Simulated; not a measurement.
# Co2C2O6, a composed functional: a self-consistent calculation at fixed positions

Program: an electronic-structure code (development build), plane waves with its own PAW datasets. The cell matches entry 9000101 of the Crystallography Open Database, at 0.971 times its volume per atom.

## Input

Lengths are in Å, energies in eV and positions fractional. Keys for the starting density, mixing and convergence are left out.

```yaml
crystal:
  lattice:
    - [4.612485, 0.0, 0.0]
    - [-2.306242, 3.994536, 0.0]
    - [-2.306242, 1.331512, 4.937174]
  atoms:
    - { symbol: Co, position: [0.0, 0.0, 0.0] }
    - { symbol: Co, position: [0.5, 0.5, 0.5] }
    - { symbol: C, position: [0.25, 0.75, 0.75] }
    - { symbol: C, position: [0.75, 0.25, 0.25] }
    - { symbol: O, position: [0.5261, 0.75, 0.75] }
    - { symbol: O, position: [0.25, 0.0261, 0.75] }
    - { symbol: O, position: [0.9739, 0.4739, 0.75] }
    - { symbol: O, position: [0.4739, 0.25, 0.25] }
    - { symbol: O, position: [0.75, 0.9739, 0.25] }
    - { symbol: O, position: [0.0261, 0.5261, 0.25] }
kpoints:
  mp_grid: { grid: [5, 5, 4], shift: [0.5, 0.5, 0.0] }
magnetization:
  spin_polarized: false
scf:
  occupations: { method: fermi_dirac }
  lower_state_search: "off"
hamiltonian:
  pseudopotentials: { kind: paw }
  xc: { exchange: pbe, correlation: pbe }
basis:
  ecutwfc: 420
```

## Result

- Free energy: -14153.3677 eV per cell, -1415.3368 eV per atom (its zero depends on the PAW datasets)
- Energy extrapolated to zero smearing: -14153.2229 eV per cell
- Valence electrons: 78
- k-points at the start of the run: 33
- Spin: not polarised

Electrons near each atom are the smooth valence density's integral over a sphere (radii in Å: Co 1.39, C 1.06, O 0.95). The spheres may overlap, only waves up to 11 Å⁻¹ are summed, and the values aren't ionic charges.

| Atom | Electrons |
|---|---|
| Co 1 | 16.55 |
| Co 2 | 16.55 |
| C 3 | 6.11 |
| C 4 | 6.11 |
| O 5 | 5.98 |
| O 6 | 5.98 |
| O 7 | 5.98 |
| O 8 | 5.98 |
| O 9 | 5.98 |
| O 10 | 5.98 |

Long-wave Fourier components of the smooth valence density, as its integral over the cell times exp(-iG·r), in electrons:

| h k l | d, Å | Re | Im |
|---|---|---|---|
| 0 1 1 | 3.516 | 15.6 | 0.00 |
| 1 -1 0 | 3.516 | 15.6 | 0.00 |
| 1 0 -1 | 3.516 | 15.6 | 0.00 |
| 0 1 -1 | 2.716 | 32.9 | 0.00 |
| 1 0 1 | 2.716 | 32.9 | 0.00 |
| 1 -1 -2 | 2.716 | 32.9 | 0.00 |
| 0 0 2 | 2.469 | -3.66 | 0.00 |
| 1 1 0 | 2.306 | 15.2 | 0.00 |
| 1 -2 -1 | 2.306 | 15.2 | 0.00 |
| 2 -1 -1 | 2.306 | 15.2 | 0.00 |
| 1 1 1 | 2.090 | 14.7 | 0.00 |
| 1 1 -1 | 2.090 | -14.7 | 0.00 |
| 1 -2 0 | 2.090 | 14.7 | 0.00 |
| 2 -1 0 | 2.090 | -14.7 | 0.00 |

This state isn't known to be the ground state.
